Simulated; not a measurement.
# Pt2Ba2, PBE: a self-consistent calculation at fixed positions

Program: an electronic-structure code (development build), plane waves with its own PAW datasets. The cell is strained, with displaced atoms. It was generated, and needn't be a real material.

## Input

Lengths are in Å, energies in eV and positions fractional. Keys for the starting density, mixing and convergence are left out.

```yaml
crystal:
  lattice:
    - [2.560895, 4.537465, -0.033638]
    - [-2.585783, 4.551834, -0.054953]
    - [0.022845, -0.05482, 5.561139]
  atoms:
    - { symbol: Pt, position: [0.970858, 0.997729, 0.967891] }
    - { symbol: Pt, position: [0.009115, 0.040608, 0.477528] }
    - { symbol: Ba, position: [0.341985, 0.401139, 0.248211] }
    - { symbol: Ba, position: [0.707024, 0.61835, 0.790164] }
kpoints:
  mp_grid: { grid: [4, 4, 3], shift: [0.0, 0.0, 0.5] }
magnetization:
  spin_polarized: false
scf:
  occupations: { method: fermi_dirac }
  lower_state_search: "off"
hamiltonian:
  pseudopotentials: { kind: paw }
  xc: pbe
basis:
  ecutwfc: 420
```

## Result

- Free energy: -36947.7403 eV per cell, -9236.9351 eV per atom (its zero depends on the PAW datasets)
- Energy extrapolated to zero smearing: -36947.7025 eV per cell
- Valence electrons: 56
- k-points at the start of the run: 26
- Spin: not polarised

Electrons near each atom are the smooth valence density's integral over a sphere (radii in Å: Pt 1.40, Ba 1.40). The spheres may overlap, only waves up to 11 Å⁻¹ are summed, and the values aren't ionic charges.

| Atom | Electrons |
|---|---|
| Pt 1 | 16.94 |
| Pt 2 | 16.88 |
| Ba 3 | 7.41 |
| Ba 4 | 7.43 |

Long-wave Fourier components of the smooth valence density, as the integral over the cell of the density times exp(-iG·r), in electrons:

| h k l | d, Å | Re | Im |
|---|---|---|---|
| 0 0 1 | 5.560 | 1.64 | 0.70 |
| 1 1 0 | 4.544 | 24.9 | -0.94 |
| 0 1 0 | 4.489 | 19.2 | -2.87 |
| 1 0 0 | 4.468 | 23.6 | 2.55 |
| 1 1 -1 | 3.553 | -7.55 | 6.30 |
| 0 1 -1 | 3.522 | 5.43 | 2.79 |
| 1 0 -1 | 3.487 | 7.66 | 2.01 |
| 1 1 1 | 3.485 | 6.84 | 4.28 |
| 1 0 1 | 3.478 | -8.89 | 5.85 |
| 0 1 1 | 3.464 | -6.43 | 5.20 |
| 0 0 2 | 2.780 | 13.4 | 8.15 |
| 1 2 0 | 2.617 | 20.9 | -4.19 |
| 2 1 0 | 2.604 | 21.9 | -1.69 |
| 1 -1 0 | 2.573 | 22.3 | 2.93 |

This state isn't known to be the ground state.
